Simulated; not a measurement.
# Si4Gd4Co2, a composed functional: a self-consistent calculation at fixed positions

Program: an electronic-structure code (development build), plane waves with its own PAW datasets. The cell is a slab in vacuum. It was generated, and needn't be a real material.

## Input

Lengths are in Å, energies in eV and positions fractional. Keys for the starting density, mixing and convergence are left out.

```yaml
crystal:
  lattice:
    - [5.589125, 0.0, 0.0]
    - [-2.575799, -10.247822, 0.0]
    - [0.0, 0.0, 19.55576472]
  atoms:
    - { symbol: Si, position: [0.398725, 0.437507, 0.53256239] }
    - { symbol: Si, position: [0.791068, 0.382694, 0.46239688] }
    - { symbol: Gd, position: [0.297091, 0.835023, 0.44758946] }
    - { symbol: Gd, position: [0.861263, 0.938314, 0.54546424] }
    - { symbol: Gd, position: [0.699085, 0.622922, 0.44327779] }
    - { symbol: Gd, position: [0.493323, 0.143349, 0.5508765] }
    - { symbol: Co, position: [0.014778, 0.255538, 0.51814714] }
    - { symbol: Co, position: [0.140052, 0.53658, 0.48815267] }
    - { symbol: Si, position: [0.056749, 0.707389, 0.56534556] }
    - { symbol: Si, position: [0.189654, 0.091251, 0.43465444] }
kpoints:
  mp_grid: { grid: [4, 2, 1], shift: [0.0, 0.5, 0.0] }
magnetization:
  spin_polarized: false
scf:
  occupations: { method: fermi_dirac }
  lower_state_search: "off"
hamiltonian:
  pseudopotentials: { kind: paw }
  xc: { exchange: b88, correlation: lda }
efield:
  axis: 3
  dipole_correction: true
  amplitude: 0.272
basis:
  ecutwfc: 420
```

## Result

- Free energy: -50649.5153 eV per cell, -5064.9515 eV per atom (its zero depends on the PAW datasets)
- Energy extrapolated to zero smearing: -50648.8866 eV per cell
- Valence electrons: 122
- k-points at the start of the run: 4
- Spin: not polarised

Electrons near each atom are the smooth valence density's integral over a sphere (radii in Å: Si 1.40, Gd 1.40, Co 1.39). The spheres may overlap, only waves up to 11 Å⁻¹ are summed, and the values aren't ionic charges.

| Atom | Electrons |
|---|---|
| Si 1 | 3.28 |
| Si 2 | 3.32 |
| Gd 3 | 15.92 |
| Gd 4 | 15.89 |
| Gd 5 | 15.94 |
| Gd 6 | 15.88 |
| Co 7 | 16.43 |
| Co 8 | 16.77 |
| Si 9 | 3.07 |
| Si 10 | 3.04 |

Long-wave Fourier components of the smooth valence density, as its integral over the cell times exp(-iG·r), in electrons:

| h k l | d, Å | Re | Im |
|---|---|---|---|
| 0 0 1 | 19.556 | -116 | -0.93 |
| 0 1 0 | 10.248 | 1.98 | 4.38 |
| 0 0 2 | 9.778 | 97.7 | 1.27 |
| 0 1 1 | 9.077 | 9.42 | 5.03 |
| 0 1 -1 | 9.077 | -11.6 | -11.6 |
| 0 1 2 | 7.074 | -21.0 | -15.3 |
| 0 1 -2 | 7.074 | 18.3 | 15.9 |
| 0 0 3 | 6.519 | -73.1 | -0.72 |
| 0 1 3 | 5.500 | 31.1 | 24.8 |
| 0 1 -3 | 5.500 | -21.5 | -17.2 |
| 1 0 0 | 5.420 | 13.5 | -5.49 |
| 1 -1 0 | 5.362 | -7.25 | 4.66 |
| 1 0 1 | 5.224 | -16.8 | 7.68 |
| 1 0 -1 | 5.224 | -10.8 | 3.61 |

This state isn't known to be the ground state.
